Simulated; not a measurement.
# TlOs, LDA with spin-orbit coupling: a self-consistent calculation at fixed positions

Program: an electronic-structure code (development build), plane waves with its own PAW datasets. The cell is a known structure type with other elements put in, at an estimated volume. It was generated, and needn't be a real material.

## Input

Lengths are in Å, energies in eV and positions fractional. Keys for the starting density, mixing and convergence are left out.

```yaml
crystal:
  lattice:
    - [-2.66800502, 2.83024872, 0.0]
    - [2.66800502, 0.0, 3.13155845]
    - [2.66800502, 2.83024872, 0.0]
  atoms:
    - { symbol: Tl, position: [0.0, 0.0, 0.0] }
    - { symbol: Os, position: [0.5, 0.0, 0.5], spin: 2, spin_axis: [-0.68594, 0.72766, 0.0] }
kpoints:
  mp_grid: { grid: [5, 6, 5], shift: [0.5, 0.0, 0.5] }
magnetization:
  noncollinear: true
  spin_orbit: true
scf:
  occupations: { method: fermi_dirac, width: 0.09 }
hamiltonian:
  pseudopotentials: { kind: paw_fr }
  xc: lda
basis:
  ecutwfc: 420
```

## Result

- Free energy: -22323.3392 eV per cell, -11161.6696 eV per atom (its zero depends on the PAW datasets)
- Energy extrapolated to zero smearing: -22323.2927 eV per cell
- Valence electrons: 29
- k-points at the start of the run: 76
- Spin: spinor wavefunctions
- Total spin moment of the cell: about (0.9, 0.0, -0.2) μB

Electrons near each atom are the smooth valence density's integral over a sphere (radii in Å: Tl 1.40, Os 1.40). The spheres may overlap, only waves up to 11 Å⁻¹ are summed, and the values aren't ionic charges. The spin moments are the program's own, under a smooth weight round each atom that overlaps its neighbours', so an atom can show some of a neighbour's spin and they needn't add up to the total.

| Atom | Electrons | Spin moment (x, y, z), μB |
|---|---|---|
| Tl 1 | 11.49 | 0.01, 0.00, 0.00 |
| Os 2 | 14.49 | 0.64, 0.01, -0.14 |

Long-wave Fourier components of the smooth valence density, as its integral over the cell times exp(-iG·r), in electrons:

| h k l | d, Å | Re | Im |
|---|---|---|---|
| 0 0 1 | 3.300 | -2.32 | 0.00 |
| 0 1 1 | 3.300 | -2.32 | 0.00 |
| 1 0 0 | 3.300 | -2.32 | 0.00 |
| 1 -1 0 | 3.300 | -2.32 | 0.00 |
| 0 1 0 | 3.132 | 16.6 | 0.00 |
| 1 0 1 | 2.830 | 14.9 | 0.00 |
| 1 -1 -1 | 2.668 | 13.8 | 0.00 |
| 1 1 1 | 2.100 | 9.80 | 0.00 |
| 1 -1 1 | 2.100 | 9.80 | 0.00 |
| 1 0 -1 | 2.031 | 9.19 | 0.00 |
| 1 -2 -1 | 2.031 | 9.19 | 0.00 |
| 0 1 2 | 1.941 | 8.41 | 0.00 |
| 2 -1 0 | 1.941 | 8.41 | 0.00 |
| 0 1 -1 | 1.839 | -1.20 | 0.00 |

This state isn't known to be the ground state.
